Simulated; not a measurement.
# RbF3V, a composed functional: a self-consistent calculation at fixed positions

Program: an electronic-structure code (development build), plane waves with its own PAW datasets. The cell is strained, with displaced atoms. It was generated, and needn't be a real material.

## Input

Lengths are in Å, energies in eV and positions fractional. Keys for the starting density, mixing and convergence are left out.

```yaml
crystal:
  lattice:
    - [4.085584, -0.03842, 0.014639]
    - [-0.03842, 4.192979, -0.008362]
    - [0.014639, -0.008362, 4.10228]
  atoms:
    - { symbol: Rb, position: [0.975061, 0.988526, 0.034958], spin: 0.0 }
    - { symbol: F, position: [0.473475, 0.493017, 0.977268], spin: 0.0 }
    - { symbol: F, position: [0.99964, 0.530971, 0.514872], spin: 0.0 }
    - { symbol: F, position: [0.525913, 0.041639, 0.474403], spin: 0.0 }
    - { symbol: V, position: [0.523143, 0.500427, 0.493347], spin: 2.0 }
kpoints:
  mp_grid: { grid: [5, 4, 5], shift: [0, 0, 0] }
magnetization:
  spin_polarized: true
scf:
  occupations: { method: fermi_dirac }
hamiltonian:
  pseudopotentials: { kind: paw }
  xc:
    exchange: pbe
    correlation: pbe
    exx: { coeff: 0.142, omega: 0.118 }
basis:
  ecutwfc: 420
```

## Result

- Free energy: -8610.5215 eV per cell, -1722.1043 eV per atom (its zero depends on the PAW datasets)
- Energy extrapolated to zero smearing: -8610.5215 eV per cell
- Valence electrons: 43
- k-points at the start of the run: 51
- Spin: collinear
- Total spin moment of the cell: about 3.0 μB

Electrons near each atom are the smooth valence density's integral over a sphere (radii in Å: Rb 1.40, F 0.96, V 1.40). The spheres may overlap, only waves up to 11 Å⁻¹ are summed, and the values aren't ionic charges. The spin moments are the program's own, from other spheres that don't overlap.

| Atom | Electrons | Spin moment, μB |
|---|---|---|
| Rb 1 | 7.51 | 0.00 |
| F 2 | 6.77 | 0.03 |
| F 3 | 6.78 | 0.03 |
| F 4 | 6.78 | 0.03 |
| V 5 | 12.52 | 2.11 |

Long-wave Fourier components of the smooth valence density, as its integral over the cell times exp(-iG·r), in electrons:

| h k l | d, Å | Re | Im |
|---|---|---|---|
| 0 1 0 | 4.192 | -10.6 | -0.25 |
| 0 0 1 | 4.102 | -10.5 | -1.19 |
| 1 0 0 | 4.085 | -10.2 | 2.32 |
| 1 -1 0 | 2.953 | 6.91 | -1.81 |
| 0 1 -1 | 2.938 | 7.17 | 3.05 |
| 0 1 1 | 2.926 | 6.70 | -2.28 |
| 1 0 1 | 2.905 | 7.02 | -2.29 |
| 1 1 0 | 2.899 | 7.04 | 4.11 |
| 1 0 -1 | 2.884 | 6.05 | -2.46 |
| 1 -1 1 | 2.406 | 9.83 | 3.33 |
| 1 -1 -1 | 2.388 | 9.86 | 3.15 |
| 1 1 1 | 2.370 | 9.38 | -0.15 |
| 1 1 -1 | 2.365 | 9.00 | -0.22 |
| 0 2 0 | 2.096 | 20.0 | -3.10 |

This state isn't known to be the ground state.
